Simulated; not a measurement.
# BaAlGaH, PBE: a self-consistent calculation at fixed positions

Program: an electronic-structure code (development build), plane waves with its own PAW datasets. The cell is a known structure type with other elements put in, at an estimated volume. It was generated, and needn't be a real material.

## Input

Lengths are in Å, energies in eV and positions fractional. Keys for the starting density, mixing and convergence are left out.

```yaml
crystal:
  lattice:
    - [2.160844, 3.742689, 0.0]
    - [-2.160844, 3.742689, 0.0]
    - [0.0, 0.0, 5.188265]
  atoms:
    - { symbol: Ba, position: [0.0, 0.0, 0.0] }
    - { symbol: Al, position: [0.66667, 0.66666, 0.5395] }
    - { symbol: Ga, position: [0.33333, 0.33334, 0.4551] }
    - { symbol: H, position: [0.66667, 0.66666, 0.8703] }
kpoints:
  mp_grid: { grid: [5, 5, 4], shift: [0.0, 0.0, 0.5] }
magnetization:
  spin_polarized: false
scf:
  occupations: { method: fermi_dirac, width: 0.0209 }
  lower_state_search: "off"
hamiltonian:
  pseudopotentials: { kind: paw }
  xc: pbe
basis:
  ecutwfc: 420
```

## Result

- Free energy: -10287.0589 eV per cell, -2571.7647 eV per atom (its zero depends on the PAW datasets)
- Energy extrapolated to zero smearing: -10287.0532 eV per cell
- Valence electrons: 27
- k-points at the start of the run: 14
- Spin: not polarised

Electrons near each atom are the smooth valence density's integral over a sphere (radii in Å: Ba 1.40, Al 1.40, Ga 1.40, H 0.66). The spheres may overlap, only waves up to 11 Å⁻¹ are summed, and the values aren't ionic charges.

| Atom | Electrons |
|---|---|
| Ba 1 | 7.42 |
| Al 2 | 2.23 |
| Ga 3 | 12.11 |
| H 4 | 0.68 |

Long-wave Fourier components of the smooth valence density, as its integral over the cell times exp(-iG·r), in electrons:

| h k l | d, Å | Re | Im |
|---|---|---|---|
| 0 0 1 | 5.188 | -5.34 | -2.08 |
| 0 1 0 | 3.743 | -1.19 | -7.22 |
| 1 0 0 | 3.743 | -1.19 | -7.22 |
| 1 1 0 | 3.743 | -1.19 | 7.22 |
| 0 1 1 | 3.035 | 5.07 | 8.55 |
| 0 1 -1 | 3.035 | 10.7 | 6.67 |
| 1 0 1 | 3.035 | 5.07 | 8.55 |
| 1 0 -1 | 3.035 | 10.7 | 6.67 |
| 1 1 1 | 3.035 | 10.7 | -6.67 |
| 1 1 -1 | 3.035 | 5.07 | -8.55 |
| 0 0 2 | 2.594 | 9.65 | 5.07 |
| 1 -1 0 | 2.161 | 9.13 | 0.00 |
| 1 2 0 | 2.161 | 9.13 | 0.00 |
| 2 1 0 | 2.161 | 9.13 | 0.00 |

This state isn't known to be the ground state.
